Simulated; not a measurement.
# BC2N, PBE: a self-consistent calculation at fixed positions

Program: an electronic-structure code (development build), plane waves with its own PAW datasets. The cell is strained, with displaced atoms. It was generated, and needn't be a real material.

## Input

Lengths are in Å, energies in eV and positions fractional. Keys for the starting density, mixing and convergence are left out.

```yaml
crystal:
  lattice:
    - [2.538317, 0.003962, -0.002619]
    - [0.003922, 2.508918, 0.002365]
    - [-0.003716, 0.003391, 3.575154]
  atoms:
    - { symbol: B, position: [0.484203, 0.997948, 0.105878] }
    - { symbol: C, position: [0.992689, 0.009563, 0.86163] }
    - { symbol: C, position: [0.997091, 0.495408, 0.63] }
    - { symbol: "N", position: [0.503616, 0.51724, 0.375735] }
kpoints:
  mp_grid: { grid: [7, 7, 5], shift: [0.0, 0.0, 0.5] }
magnetization:
  spin_polarized: false
scf:
  occupations: { method: fermi_dirac }
  lower_state_search: "off"
hamiltonian:
  pseudopotentials: { kind: paw }
  xc: pbe
basis:
  ecutwfc: 420
```

## Result

- Free energy: -1041.9759 eV per cell, -260.4940 eV per atom (its zero depends on the PAW datasets)
- Energy extrapolated to zero smearing: -1041.9759 eV per cell
- Valence electrons: 16
- k-points at the start of the run: 123
- Spin: not polarised

Electrons near each atom are the smooth valence density's integral over a sphere (radii in Å: B 1.15, C 1.06, N 1.02). The spheres may overlap, only waves up to 11 Å⁻¹ are summed, and the values aren't ionic charges.

| Atom | Electrons |
|---|---|
| B 1 | 4.38 |
| C 2 | 4.88 |
| C 3 | 4.63 |
| N 4 | 5.41 |

Long-wave Fourier components of the smooth valence density, as the integral over the cell of the density times exp(-iG·r), in electrons:

| h k l | d, Å | Re | Im |
|---|---|---|---|
| 0 0 1 | 3.575 | -1.18 | 0.36 |
| 1 0 0 | 2.538 | -0.10 | 0.09 |
| 0 1 0 | 2.509 | -1.46 | 0.14 |
| 1 0 -1 | 2.072 | 1.21 | -4.14 |
| 1 0 1 | 2.068 | 1.07 | 4.01 |
| 0 1 1 | 2.055 | 4.18 | 1.11 |
| 0 1 -1 | 2.052 | 3.64 | -1.51 |
| 0 0 2 | 1.788 | -0.14 | 1.43 |
| 1 1 0 | 1.787 | 1.41 | -0.33 |
| 1 -1 0 | 1.782 | 1.40 | 0.23 |
| 1 1 -1 | 1.599 | -0.08 | 0.92 |
| 1 1 1 | 1.599 | -0.29 | -0.69 |
| 1 -1 -1 | 1.596 | -0.21 | 0.75 |
| 1 -1 1 | 1.593 | -0.18 | -0.87 |

This state isn't known to be the ground state.
